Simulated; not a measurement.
# BaTiO6C2, PBE +U: a self-consistent calculation at fixed positions

Program: an electronic-structure code (development build), plane waves with its own PAW datasets. The cell is a known structure type with other elements put in, at an estimated volume. It was generated, and needn't be a real material.

## Input

Lengths are in Å, energies in eV and positions fractional. Keys for the starting density, mixing and convergence are left out.

```yaml
crystal:
  lattice:
    - [2.50723423, 4.34265004, 0.0]
    - [-2.50723423, 4.34265004, 0.0]
    - [0.0, -2.89510003, 5.59854364]
  atoms:
    - { symbol: Ba, position: [0.5, 0.5, 0.5] }
    - { symbol: Ti, position: [0.0, 0.0, 0.0] }
    - { symbol: O, position: [0.11148, 0.1115, 0.77322] }
    - { symbol: O, position: [0.55024, 0.11148, 0.77322] }
    - { symbol: O, position: [0.1115, 0.55024, 0.77322] }
    - { symbol: O, position: [0.44976, 0.8885, 0.22678] }
    - { symbol: O, position: [0.8885, 0.88852, 0.22678] }
    - { symbol: O, position: [0.88852, 0.44976, 0.22678] }
    - { symbol: C, position: [0.26077, 0.26077, 0.78231] }
    - { symbol: C, position: [0.73923, 0.73923, 0.21769] }
kpoints:
  mp_grid: { grid: [4, 4, 3], shift: [0.0, 0.0, 0.0] }
magnetization:
  spin_polarized: true
scf:
  occupations: { method: fermi_dirac }
hamiltonian:
  pseudopotentials: { kind: paw }
  xc: pbe
  hubbard:
    projectors: all-electron-ortho-atomic
    sites:
      - { species: Ti, l: d, u_eff: 2.47 }
      - { species: O, l: p, u_eff: 0.0 }
    v: [{ species: [Ti, O], l: [d, p], v: 1.21, r_cut: 2.475 }]
basis:
  ecutwfc: 420
```

## Result

- Free energy: -12359.4222 eV per cell, -1235.9422 eV per atom (its zero depends on the PAW datasets)
- Energy extrapolated to zero smearing: -12359.4150 eV per cell
- Valence electrons: 66
- k-points at the start of the run: 17
- Spin: collinear
- Total spin moment of the cell: about 2.0 μB

Electrons near each atom are the smooth valence density's integral over a sphere (radii in Å: Ba 1.40, Ti 1.40, O 0.95, C 1.06). The spheres may overlap, only waves up to 11 Å⁻¹ are summed, and the values aren't ionic charges. The spin moments are the program's own, from other spheres that don't overlap.

| Atom | Electrons | Spin moment, μB |
|---|---|---|
| Ba 1 | 7.33 | 0.01 |
| Ti 2 | 11.46 | 1.24 |
| O 3 | 6.02 | 0.01 |
| O 4 | 6.02 | 0.00 |
| O 5 | 6.02 | 0.00 |
| O 6 | 6.02 | 0.00 |
| O 7 | 6.02 | 0.01 |
| O 8 | 6.02 | 0.00 |
| C 9 | 6.18 | 0.02 |
| C 10 | 6.18 | 0.02 |

Long-wave Fourier components of the smooth valence density, as its integral over the cell times exp(-iG·r), in electrons:

| h k l | d, Å | Re | Im |
|---|---|---|---|
| 0 0 1 | 5.598 | 9.28 | 0.00 |
| 1 1 -1 | 4.204 | 9.28 | 0.00 |
| 0 1 0 | 4.204 | 9.29 | 0.00 |
| 1 0 0 | 4.204 | 9.29 | 0.00 |
| 0 1 -1 | 3.857 | -0.34 | 0.00 |
| 1 0 -1 | 3.857 | -0.34 | 0.00 |
| 1 1 0 | 3.857 | -0.27 | 0.00 |
| 0 1 1 | 3.019 | 24.3 | 0.00 |
| 1 0 1 | 3.019 | 24.3 | 0.00 |
| 1 1 -2 | 3.019 | 24.2 | 0.00 |
| 0 0 2 | 2.799 | -18.2 | 0.00 |
| 0 1 -2 | 2.657 | -4.09 | 0.00 |
| 1 0 -2 | 2.657 | -4.09 | 0.00 |
| 1 1 1 | 2.657 | -3.94 | 0.00 |

This state isn't known to be the ground state.
